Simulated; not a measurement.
# AsSeV2, PBE: a self-consistent calculation at fixed positions

Program: an electronic-structure code (development build), plane waves with its own PAW datasets. The cell is a known structure type with other elements put in, at an estimated volume. It was generated, and needn't be a real material.

## Input

Lengths are in Å, energies in eV and positions fractional. Keys for the starting density, mixing and convergence are left out.

```yaml
crystal:
  lattice:
    - [1.868004, 3.235474, 0.0]
    - [-1.868004, 3.235474, 0.0]
    - [-1.868004, 1.078489, 6.313062]
  atoms:
    - { symbol: As, position: [0.5, 0.0, 0.5] }
    - { symbol: Se, position: [0.0, 0.0, 0.0] }
    - { symbol: V, position: [0.2313, 0.5374, 0.6939] }
    - { symbol: V, position: [0.7687, 0.4626, 0.3061] }
kpoints:
  mp_grid: { grid: [6, 6, 3], shift: [0.0, 0.0, 0.5] }
magnetization:
  spin_polarized: false
scf:
  occupations: { method: fermi_dirac, width: 0.0463 }
  lower_state_search: "off"
hamiltonian:
  pseudopotentials: { kind: paw }
  xc: pbe
basis:
  ecutwfc: 420
```

## Result

- Free energy: -16150.3665 eV per cell, -4037.5916 eV per atom (its zero depends on the PAW datasets)
- Energy extrapolated to zero smearing: -16150.3435 eV per cell
- Valence electrons: 57
- k-points at the start of the run: 34
- Spin: not polarised

Electrons near each atom are the smooth valence density's integral over a sphere (radii in Å: As 1.40, Se 1.40, V 1.40). The spheres may overlap, only waves up to 11 Å⁻¹ are summed, and the values aren't ionic charges.

| Atom | Electrons |
|---|---|
| As 1 | 14.54 |
| Se 2 | 14.96 |
| V 3 | 11.97 |
| V 4 | 11.97 |

Long-wave Fourier components of the smooth valence density, as its integral over the cell times exp(-iG·r), in electrons:

| h k l | d, Å | Re | Im |
|---|---|---|---|
| 0 0 1 | 6.313 | -7.02 | 0.00 |
| 0 1 1 | 3.189 | 2.87 | 0.00 |
| 1 0 0 | 3.189 | 2.87 | 0.00 |
| 1 1 0 | 3.189 | 2.87 | 0.00 |
| 0 0 2 | 3.156 | 8.71 | 0.00 |
| 0 1 0 | 3.062 | 4.88 | 0.00 |
| 1 0 -1 | 3.062 | 4.88 | 0.00 |
| 1 1 1 | 3.062 | 4.88 | 0.00 |
| 0 1 2 | 2.671 | 32.7 | 0.00 |
| 1 0 1 | 2.671 | 32.7 | 0.00 |
| 1 1 -1 | 2.671 | 32.7 | 0.00 |
| 0 1 -1 | 2.460 | 8.65 | 0.00 |
| 1 1 2 | 2.460 | 8.65 | 0.00 |
| 1 0 -2 | 2.460 | 8.65 | 0.00 |

This state isn't known to be the ground state.
